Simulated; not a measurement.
# YGe2Pt2, a composed functional: a self-consistent calculation at fixed positions

Program: an electronic-structure code (development build), plane waves with its own PAW datasets. The cell is a known structure type with other elements put in, then strained and with its atoms displaced. It was generated, and needn't be a real material.

## Input

Lengths are in Å, energies in eV and positions fractional. Keys for the starting density, mixing and convergence are left out.

```yaml
crystal:
  lattice:
    - [4.174399, 0.029249, -0.002891]
    - [-2.061869, 3.719186, -0.019845]
    - [-0.004605, -0.039164, 6.78525]
  atoms:
    - { symbol: "Y", position: [0.975804, 0.04091, 0.022855] }
    - { symbol: Ge, position: [0.355307, 0.660251, 0.266626] }
    - { symbol: Ge, position: [0.648845, 0.336261, 0.746637] }
    - { symbol: Pt, position: [0.332123, 0.725907, 0.626517] }
    - { symbol: Pt, position: [0.772653, 0.403572, 0.325413] }
kpoints:
  mp_grid: { grid: [5, 5, 3], shift: [0.5, 0.0, 0.0] }
magnetization:
  spin_polarized: false
scf:
  occupations: { method: gaussian, width: 0.0524 }
  lower_state_search: "off"
hamiltonian:
  pseudopotentials: { kind: paw }
  xc:
    exchange: { pbe: { weight: 1.0, kappa: 0.874, mu: 0.2727 } }
    correlation: lda
basis:
  ecutwfc: 420
```

## Result

- Free energy: -38039.7623 eV per cell, -7607.9525 eV per atom (its zero depends on the PAW datasets)
- Energy extrapolated to zero smearing: -38039.7600 eV per cell
- Valence electrons: 75
- k-points at the start of the run: 38
- Spin: not polarised

Electrons near each atom are the smooth valence density's integral over a sphere (radii in Å: Y 1.40, Ge 1.40, Pt 1.40). The spheres may overlap, only waves up to 11 Å⁻¹ are summed, and the values aren't ionic charges.

| Atom | Electrons |
|---|---|
| Y 1 | 8.87 |
| Ge 2 | 13.64 |
| Ge 3 | 13.06 |
| Pt 4 | 17.02 |
| Pt 5 | 17.21 |

Long-wave Fourier components of the smooth valence density, as the integral over the cell of the density times exp(-iG·r), in electrons:

| h k l | d, Å | Re | Im |
|---|---|---|---|
| 0 0 1 | 6.785 | -11.3 | -4.12 |
| 0 1 0 | 3.733 | -17.6 | 3.67 |
| 1 0 0 | 3.665 | -11.1 | 2.74 |
| 1 -1 0 | 3.622 | -20.5 | 1.32 |
| 0 0 2 | 3.393 | -22.1 | -2.36 |
| 0 1 -1 | 3.287 | 8.99 | -14.0 |
| 0 1 1 | 3.255 | 14.4 | -0.53 |
| 1 0 -1 | 3.234 | 7.87 | 9.63 |
| 1 0 1 | 3.216 | 11.0 | -2.82 |
| 1 -1 1 | 3.201 | 21.7 | -0.39 |
| 1 -1 -1 | 3.189 | 8.92 | 0.93 |
| 0 1 -2 | 2.525 | 6.42 | 8.66 |
| 1 0 -2 | 2.498 | 26.6 | -8.14 |
| 0 1 2 | 2.497 | 28.0 | -4.56 |

This state isn't known to be the ground state.
